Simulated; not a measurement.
# Pd4Ti4Zr4, a composed functional: a self-consistent calculation at fixed positions

Program: an electronic-structure code (development build), plane waves with its own PAW datasets. The cell is a known structure type with other elements put in, at an estimated volume. It was generated, and needn't be a real material.

## Input

Lengths are in Å, energies in eV and positions fractional. Keys for the starting density, mixing and convergence are left out.

```yaml
crystal:
  lattice:
    - [6.206065, 0.0, 0.0]
    - [0.0, 3.738924, 0.0]
    - [0.0, 0.0, 7.238776]
  atoms:
    - { symbol: Pd, position: [0.855, 0.25, 0.064] }
    - { symbol: Pd, position: [0.645, 0.75, 0.564] }
    - { symbol: Pd, position: [0.355, 0.25, 0.436] }
    - { symbol: Pd, position: [0.145, 0.75, 0.936] }
    - { symbol: Ti, position: [0.972, 0.25, 0.684] }
    - { symbol: Ti, position: [0.528, 0.75, 0.184] }
    - { symbol: Ti, position: [0.472, 0.25, 0.816] }
    - { symbol: Ti, position: [0.028, 0.75, 0.316] }
    - { symbol: Zr, position: [0.243, 0.25, 0.122] }
    - { symbol: Zr, position: [0.257, 0.75, 0.622] }
    - { symbol: Zr, position: [0.743, 0.25, 0.378] }
    - { symbol: Zr, position: [0.757, 0.75, 0.878] }
kpoints:
  mp_grid: { grid: [3, 5, 3], shift: [0.5, 0.5, 0.0] }
magnetization:
  spin_polarized: false
scf:
  occupations: { method: fermi_dirac, width: 0.111 }
  lower_state_search: "off"
hamiltonian:
  pseudopotentials: { kind: paw }
  xc:
    exchange: { pbe: { weight: 1.0, kappa: 0.576, mu: 0.1379 } }
    correlation: pbesol
basis:
  ecutwfc: 420
```

## Result

- Free energy: -54108.7336 eV per cell, -4509.0611 eV per atom (its zero depends on the PAW datasets)
- Energy extrapolated to zero smearing: -54108.4615 eV per cell
- Valence electrons: 168
- k-points at the start of the run: 12
- Spin: not polarised

Electrons near each atom are the smooth valence density's integral over a sphere (radii in Å: Pd 1.40, Ti 1.40, Zr 1.40). The spheres may overlap, only waves up to 11 Å⁻¹ are summed, and the values aren't ionic charges.

| Atom | Electrons |
|---|---|
| Pd 1 | 18.18 |
| Pd 2 | 18.18 |
| Pd 3 | 18.18 |
| Pd 4 | 18.18 |
| Ti 5 | 11.36 |
| Ti 6 | 11.36 |
| Ti 7 | 11.36 |
| Ti 8 | 11.36 |
| Zr 9 | 11.15 |
| Zr 10 | 11.15 |
| Zr 11 | 11.15 |
| Zr 12 | 11.15 |

Long-wave Fourier components of the smooth valence density, as its integral over the cell times exp(-iG·r), in electrons:

| h k l | d, Å | Re | Im |
|---|---|---|---|
| 1 0 1 | 4.712 | 19.5 | 0.00 |
| 1 0 -1 | 4.712 | 19.5 | 0.00 |
| 0 0 2 | 3.619 | 15.0 | 0.00 |
| 0 1 1 | 3.322 | -9.19 | 0.00 |
| 0 1 -1 | 3.322 | 9.19 | 0.00 |
| 1 0 2 | 3.127 | 6.03 | 0.00 |
| 1 0 -2 | 3.127 | -6.03 | 0.00 |
| 2 0 0 | 3.103 | -8.55 | 0.00 |
| 1 1 1 | 2.929 | 14.3 | 0.00 |
| 1 1 -1 | 2.929 | 14.3 | 0.00 |
| 1 -1 1 | 2.929 | -14.3 | 0.00 |
| 1 -1 -1 | 2.929 | -14.3 | 0.00 |
| 2 0 1 | 2.852 | 6.58 | 0.00 |
| 2 0 -1 | 2.852 | -6.58 | 0.00 |

This state isn't known to be the ground state.
